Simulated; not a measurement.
# CsH, a composed functional: a self-consistent calculation at fixed positions

Program: an electronic-structure code (development build), plane waves with its own PAW datasets. The cell is a known structure type with other elements put in, at an estimated volume. It was generated, and needn't be a real material.

## Input

Lengths are in Å, energies in eV and positions fractional. Keys for the starting density, mixing and convergence are left out.

```yaml
crystal:
  lattice:
    - [0.0, 3.067884, 3.067884]
    - [3.067884, 0.0, 3.067884]
    - [3.067884, 3.067884, 0.0]
  atoms:
    - { symbol: Cs, position: [0.0, 0.0, 0.0] }
    - { symbol: H, position: [0.5, 0.5, 0.5] }
kpoints:
  mp_grid: { grid: [5, 5, 5], shift: [0.0, 0.0, 0.0] }
magnetization:
  spin_polarized: false
scf:
  occupations: { method: fermi_dirac }
  lower_state_search: "off"
hamiltonian:
  pseudopotentials: { kind: paw }
  xc: { exchange: { slater: 0.54, rpbe: 0.46 }, correlation: pbe }
basis:
  ecutwfc: 420
```

## Result

- Free energy: -5567.1365 eV per cell, -2783.5683 eV per atom (its zero depends on the PAW datasets)
- Energy extrapolated to zero smearing: -5567.1365 eV per cell
- Valence electrons: 10
- k-points at the start of the run: 10
- Spin: not polarised

Electrons near each atom are the smooth valence density's integral over a sphere (radii in Å: Cs 1.40, H 0.66). The spheres may overlap, only waves up to 11 Å⁻¹ are summed, and the values aren't ionic charges.

| Atom | Electrons |
|---|---|
| Cs 1 | 6.69 |
| H 2 | 0.58 |

Long-wave Fourier components of the smooth valence density, as its integral over the cell times exp(-iG·r), in electrons:

| h k l | d, Å | Re | Im |
|---|---|---|---|
| 0 0 1 | 3.542 | 3.04 | 0.00 |
| 0 1 0 | 3.542 | 3.04 | 0.00 |
| 1 0 0 | 3.542 | 3.04 | 0.00 |
| 1 1 1 | 3.542 | 3.04 | 0.00 |
| 0 1 1 | 3.068 | 4.01 | 0.00 |
| 1 0 1 | 3.068 | 4.01 | 0.00 |
| 1 1 0 | 3.068 | 4.01 | 0.00 |
| 0 1 -1 | 2.169 | 1.51 | 0.00 |
| 1 0 -1 | 2.169 | 1.51 | 0.00 |
| 1 1 2 | 2.169 | 1.51 | 0.00 |
| 1 2 1 | 2.169 | 1.51 | 0.00 |
| 1 -1 0 | 2.169 | 1.51 | 0.00 |
| 2 1 1 | 2.169 | 1.51 | 0.00 |
| 0 1 2 | 1.850 | -0.07 | 0.00 |

This state isn't known to be the ground state.
